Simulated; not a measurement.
# K2NaAlF6, a composed functional: a self-consistent calculation at fixed positions

Program: an electronic-structure code (development build), plane waves with its own PAW datasets. The cell is strained, with displaced atoms. It was generated, and needn't be a real material.

## Input

Lengths are in Å, energies in eV and positions fractional. Keys for the starting density, mixing and convergence are left out.

```yaml
crystal:
  lattice:
    - [0.139655, 4.354524, 4.232444]
    - [4.170468, 0.206036, 4.166064]
    - [4.276253, 4.39393, 0.10025]
  atoms:
    - { symbol: K, position: [0.235516, 0.258918, 0.23781] }
    - { symbol: K, position: [0.757438, 0.764154, 0.759006] }
    - { symbol: Na, position: [0.548113, 0.490813, 0.471735] }
    - { symbol: Al, position: [0.00018, 0.001868, 0.959475] }
    - { symbol: F, position: [0.765083, 0.192953, 0.268389] }
    - { symbol: F, position: [0.207824, 0.797075, 0.19973] }
    - { symbol: F, position: [0.212016, 0.797118, 0.775767] }
    - { symbol: F, position: [0.799577, 0.214117, 0.757514] }
    - { symbol: F, position: [0.190133, 0.238847, 0.776954] }
    - { symbol: F, position: [0.791471, 0.797635, 0.189319] }
kpoints:
  mp_grid: { grid: [2, 2, 2], shift: [0, 0, 0] }
magnetization:
  spin_polarized: false
scf:
  occupations: { method: gaussian, width: 0.1104 }
hamiltonian:
  pseudopotentials: { kind: paw }
  xc: { preset: r2scan0, exx: 0.103 }
basis:
  ecutwfc: 500
```

## Result

The hybrid ran on the mesh above. Its free energy and density were then corrected to a 4×4×4 mesh, by adding the change that an r2SCAN run showed between the two meshes.

- Free energy: -9987.1800 eV per cell, -998.7180 eV per atom (its zero depends on the PAW datasets)
- Valence electrons: 72
- k-points at the start of the run: 8
- Spin: not polarised

Electrons near each atom are the smooth valence density's integral over a sphere (radii in Å: K 1.40, Na 1.40, Al 1.40, F 0.96). The spheres may overlap, only waves up to 11 Å⁻¹ are summed, and the values aren't ionic charges.

| Atom | Electrons |
|---|---|
| K 1 | 7.80 |
| K 2 | 7.81 |
| Na 3 | 8.37 |
| Al 4 | 5.50 |
| F 5 | 6.75 |
| F 6 | 6.76 |
| F 7 | 6.86 |
| F 8 | 6.83 |
| F 9 | 6.80 |
| F 10 | 6.83 |

Long-wave Fourier components of the smooth valence density, as the integral over the cell of the density times exp(-iG·r), in electrons:

| h k l | d, Å | Re | Im |
|---|---|---|---|
| 1 1 1 | 5.007 | -0.40 | 1.03 |
| 0 0 1 | 4.852 | 0.76 | -0.48 |
| 1 0 0 | 4.792 | 4.86 | 2.60 |
| 0 1 0 | 4.694 | 3.75 | -0.74 |
| 1 0 1 | 4.263 | 9.49 | -1.12 |
| 0 1 1 | 4.148 | 8.82 | 5.23 |
| 1 1 0 | 4.147 | 9.52 | 0.03 |
| 1 1 2 | 3.063 | 7.09 | 2.17 |
| 2 1 1 | 3.033 | 8.40 | -3.65 |
| 1 2 1 | 2.942 | 7.94 | 0.13 |
| 1 0 -1 | 2.923 | 7.19 | -6.63 |
| 0 1 -1 | 2.916 | 7.63 | 3.93 |
| 1 -1 0 | 2.890 | 7.90 | -0.08 |
| 2 1 2 | 2.631 | -6.79 | 0.67 |

This state isn't known to be the ground state.
